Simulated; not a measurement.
# K2CdSe2Na6, PBE: a self-consistent calculation at fixed positions

Program: an electronic-structure code (development build), plane waves with its own PAW datasets. The cell is disordered. It was generated, and needn't be a real material.

## Input

Lengths are in Å, energies in eV and positions fractional. Keys for the starting density, mixing and convergence are left out.

```yaml
crystal:
  lattice:
    - [6.400149, 0.506298, 0.947724]
    - [-1.000306, 7.055955, -1.271354]
    - [-0.063899, -1.321305, 6.303832]
  atoms:
    - { symbol: K, position: [0.326152, 0.987636, 0.925569] }
    - { symbol: K, position: [0.627742, 0.106107, 0.477955] }
    - { symbol: Cd, position: [0.804167, 0.027164, 0.863861] }
    - { symbol: Se, position: [0.634029, 0.774337, 0.033751] }
    - { symbol: Se, position: [0.968465, 0.878332, 0.180897] }
    - { symbol: Na, position: [0.09595, 0.204411, 0.618749] }
    - { symbol: Na, position: [0.240669, 0.787868, 0.410549] }
    - { symbol: Na, position: [0.423972, 0.529628, 0.679723] }
    - { symbol: Na, position: [0.002202, 0.310373, 0.23406] }
    - { symbol: Na, position: [0.783932, 0.689998, 0.453892] }
    - { symbol: Na, position: [0.473674, 0.442589, 0.095534] }
kpoints:
  mp_grid: { grid: [3, 3, 3], shift: [0.5, 0.0, 0.5] }
magnetization:
  spin_polarized: false
scf:
  occupations: { method: fermi_dirac }
  lower_state_search: "off"
hamiltonian:
  pseudopotentials: { kind: paw }
  xc: pbe
basis:
  ecutwfc: 420
```

## Result

- Free energy: -31185.6016 eV per cell, -2835.0547 eV per atom (its zero depends on the PAW datasets)
- Energy extrapolated to zero smearing: -31185.5267 eV per cell
- Valence electrons: 124
- k-points at the start of the run: 14
- Spin: not polarised

Electrons near each atom are the smooth valence density's integral over a sphere (radii in Å: K 1.40, Cd 1.40, Se 1.40, Na 1.40). The spheres may overlap, only waves up to 11 Å⁻¹ are summed, and the values aren't ionic charges.

| Atom | Electrons |
|---|---|
| K 1 | 7.97 |
| K 2 | 7.96 |
| Cd 3 | 18.87 |
| Se 4 | 15.21 |
| Se 5 | 15.16 |
| Na 6 | 8.37 |
| Na 7 | 8.39 |
| Na 8 | 8.36 |
| Na 9 | 8.36 |
| Na 10 | 8.39 |
| Na 11 | 8.36 |

Long-wave Fourier components of the smooth valence density, as its integral over the cell times exp(-iG·r), in electrons:

| h k l | d, Å | Re | Im |
|---|---|---|---|
| 0 1 0 | 6.717 | 27.0 | 16.2 |
| 1 0 0 | 6.438 | 3.67 | 19.5 |
| 0 0 1 | 5.957 | 14.6 | -6.72 |
| 0 1 -1 | 5.578 | 0.60 | 1.77 |
| 1 -1 0 | 4.759 | 28.5 | 23.7 |
| 1 0 1 | 4.589 | -7.50 | 1.58 |
| 1 1 0 | 4.545 | 9.94 | 7.78 |
| 1 -1 1 | 4.503 | -0.49 | 11.1 |
| 1 0 -1 | 4.184 | -6.05 | 25.8 |
| 1 1 -1 | 3.978 | 2.47 | 1.49 |
| 0 1 1 | 3.820 | 25.8 | 13.7 |
| 0 2 -1 | 3.526 | -9.67 | -1.94 |
| 0 2 0 | 3.358 | -0.60 | 7.24 |
| 1 1 1 | 3.333 | -1.07 | 6.66 |

This state isn't known to be the ground state.
